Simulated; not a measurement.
# O8Mg2Na4Si2, a composed functional: a self-consistent calculation at fixed positions

Program: an electronic-structure code (development build), plane waves with its own PAW datasets. The cell matches entry 2106243 of the Crystallography Open Database, at 1.035 times its volume per atom.

## Input

Lengths are in Å, energies in eV and positions fractional. Keys for the starting density, mixing and convergence are left out.

```yaml
crystal:
  lattice:
    - [7.095373, 0.0, 0.0]
    - [0.0, 5.546832, 0.0]
    - [0.002782, 0.0, 5.320265]
  atoms:
    - { symbol: O, position: [0.71678, 0.60026, 0.43548] }
    - { symbol: O, position: [0.21678, 0.39974, 0.93548] }
    - { symbol: O, position: [0.27791, 0.71452, 0.31204] }
    - { symbol: O, position: [0.77791, 0.28548, 0.81204] }
    - { symbol: Mg, position: [0.0, 0.18612, 0.0] }
    - { symbol: Mg, position: [0.5, 0.81388, 0.5] }
    - { symbol: O, position: [0.93827, 0.21182, 0.36245] }
    - { symbol: O, position: [0.43827, 0.78818, 0.86245] }
    - { symbol: O, position: [0.55832, 0.15553, 0.42645] }
    - { symbol: O, position: [0.05832, 0.84447, 0.92645] }
    - { symbol: Na, position: [0.49469, 0.18565, 0.98922] }
    - { symbol: Na, position: [0.99469, 0.81435, 0.48922] }
    - { symbol: Na, position: [0.7499, 0.6718, 0.98468] }
    - { symbol: Na, position: [0.2499, 0.3282, 0.48468] }
    - { symbol: Si, position: [0.24768, 0.68748, 0.00561] }
    - { symbol: Si, position: [0.74768, 0.31252, 0.50561] }
kpoints:
  mp_grid: { grid: [3, 3, 4], shift: [0.0, 0.0, 0.0] }
magnetization:
  spin_polarized: false
scf:
  occupations: { method: fermi_dirac, width: 0.0214 }
  lower_state_search: "off"
hamiltonian:
  pseudopotentials: { kind: paw }
  xc: { exchange: r2scan, correlation: pbesol }
basis:
  ecutwfc: 500
```

## Result

- Free energy: -15683.0595 eV per cell, -980.1912 eV per atom (its zero depends on the PAW datasets)
- Energy extrapolated to zero smearing: -15683.0595 eV per cell
- Valence electrons: 112
- k-points at the start of the run: 14
- Spin: not polarised

Electrons near each atom are the smooth valence density's integral over a sphere (radii in Å: O 0.95, Mg 1.40, Na 1.40, Si 1.40). The spheres may overlap, only waves up to 11 Å⁻¹ are summed, and the values aren't ionic charges.

| Atom | Electrons |
|---|---|
| O 1 | 5.88 |
| O 2 | 5.88 |
| O 3 | 5.89 |
| O 4 | 5.89 |
| Mg 5 | 9.80 |
| Mg 6 | 9.80 |
| O 7 | 5.88 |
| O 8 | 5.88 |
| O 9 | 5.87 |
| O 10 | 5.87 |
| Na 11 | 8.41 |
| Na 12 | 8.41 |
| Na 13 | 8.33 |
| Na 14 | 8.33 |
| Si 15 | 6.89 |
| Si 16 | 6.89 |

Long-wave Fourier components of the smooth valence density, as its integral over the cell times exp(-iG·r), in electrons:

| h k l | d, Å | Re | Im |
|---|---|---|---|
| 0 1 0 | 5.547 | 0.90 | 0.00 |
| 1 1 0 | 4.370 | 1.24 | -5.57 |
| 1 -1 0 | 4.370 | -1.24 | 5.57 |
| 1 0 1 | 4.258 | 4.10 | -2.60 |
| 1 0 -1 | 4.255 | 8.89 | 0.44 |
| 0 1 1 | 3.840 | 0.07 | -7.28 |
| 0 1 -1 | 3.840 | -0.07 | -7.28 |
| 2 0 0 | 3.548 | 8.56 | 0.57 |
| 1 1 1 | 3.377 | 3.03 | -2.60 |
| 1 -1 1 | 3.377 | 3.03 | -2.60 |
| 1 1 -1 | 3.376 | 0.65 | -1.08 |
| 1 -1 -1 | 3.376 | 0.65 | -1.08 |
| 2 1 0 | 2.989 | 32.0 | 0.79 |
| 2 -1 0 | 2.989 | 32.0 | 0.79 |

This state isn't known to be the ground state.
